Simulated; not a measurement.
# Pt4Hg2Se6, r2SCAN: a self-consistent calculation at fixed positions

Program: an electronic-structure code (development build), plane waves with its own PAW datasets. The cell is disordered. It was generated, and needn't be a real material.

## Input

Lengths are in Å, energies in eV and positions fractional. Keys for the starting density, mixing and convergence are left out.

```yaml
crystal:
  lattice:
    - [6.916733, 0.243904, -0.445864]
    - [0.088286, 6.04058, 1.046981]
    - [-0.82568, -0.699541, 7.035542]
  atoms:
    - { symbol: Pt, position: [0.078581, 0.071779, 0.39632] }
    - { symbol: Pt, position: [0.195253, 0.676329, 0.156431] }
    - { symbol: Pt, position: [0.859687, 0.391617, 0.077561] }
    - { symbol: Pt, position: [0.235294, 0.763223, 0.745962] }
    - { symbol: Hg, position: [0.566076, 0.864895, 0.250394] }
    - { symbol: Hg, position: [0.66507, 0.647829, 0.704513] }
    - { symbol: Se, position: [0.058712, 0.325709, 0.748029] }
    - { symbol: Se, position: [0.928549, 0.630789, 0.43003] }
    - { symbol: Se, position: [0.701892, 0.174269, 0.518712] }
    - { symbol: Se, position: [0.339197, 0.421263, 0.506751] }
    - { symbol: Se, position: [0.840254, 0.917154, 0.000135] }
    - { symbol: Se, position: [0.527046, 0.209993, 0.848072] }
kpoints:
  mp_grid: { grid: [3, 3, 3], shift: [0.5, 0.5, 0.0] }
magnetization:
  spin_polarized: false
scf:
  occupations: { method: fermi_dirac }
  lower_state_search: "off"
hamiltonian:
  pseudopotentials: { kind: paw }
  xc: r2scan
basis:
  ecutwfc: 500
```

## Result

- Free energy: -110663.0781 eV per cell, -9221.9232 eV per atom (its zero depends on the PAW datasets)
- Energy extrapolated to zero smearing: -110662.9206 eV per cell
- Valence electrons: 208
- k-points at the start of the run: 14
- Spin: not polarised

Electrons near each atom are the smooth valence density's integral over a sphere (radii in Å: Pt 1.40, Hg 1.40, Se 1.40). The spheres may overlap, only waves up to 11 Å⁻¹ are summed, and the values aren't ionic charges.

| Atom | Electrons |
|---|---|
| Pt 1 | 16.59 |
| Pt 2 | 16.64 |
| Pt 3 | 16.62 |
| Pt 4 | 16.59 |
| Hg 5 | 18.47 |
| Hg 6 | 18.48 |
| Se 7 | 14.64 |
| Se 8 | 14.76 |
| Se 9 | 14.73 |
| Se 10 | 14.76 |
| Se 11 | 14.76 |
| Se 12 | 14.74 |

Long-wave Fourier components of the smooth valence density, as the integral over the cell of the density times exp(-iG·r), in electrons:

| h k l | d, Å | Re | Im |
|---|---|---|---|
| 0 0 1 | 6.977 | -14.6 | 7.23 |
| 1 0 0 | 6.809 | 13.9 | 13.7 |
| 0 1 0 | 6.108 | -8.98 | 11.8 |
| 1 0 -1 | 5.401 | 0.99 | 23.2 |
| 0 1 1 | 4.786 | 22.4 | -6.75 |
| 1 1 0 | 4.669 | -0.52 | 7.88 |
| 1 0 1 | 4.475 | 4.20 | -1.84 |
| 1 -1 0 | 4.434 | -17.2 | 12.6 |
| 0 1 -1 | 4.426 | -9.73 | 23.5 |
| 1 -1 -1 | 4.086 | -30.2 | -8.93 |
| 1 1 -1 | 4.007 | 0.53 | -4.35 |
| 1 1 1 | 3.765 | 1.54 | 5.25 |
| 0 0 2 | 3.488 | -5.65 | -1.65 |
| 1 -1 1 | 3.473 | -10.0 | 10.1 |

This state isn't known to be the ground state.
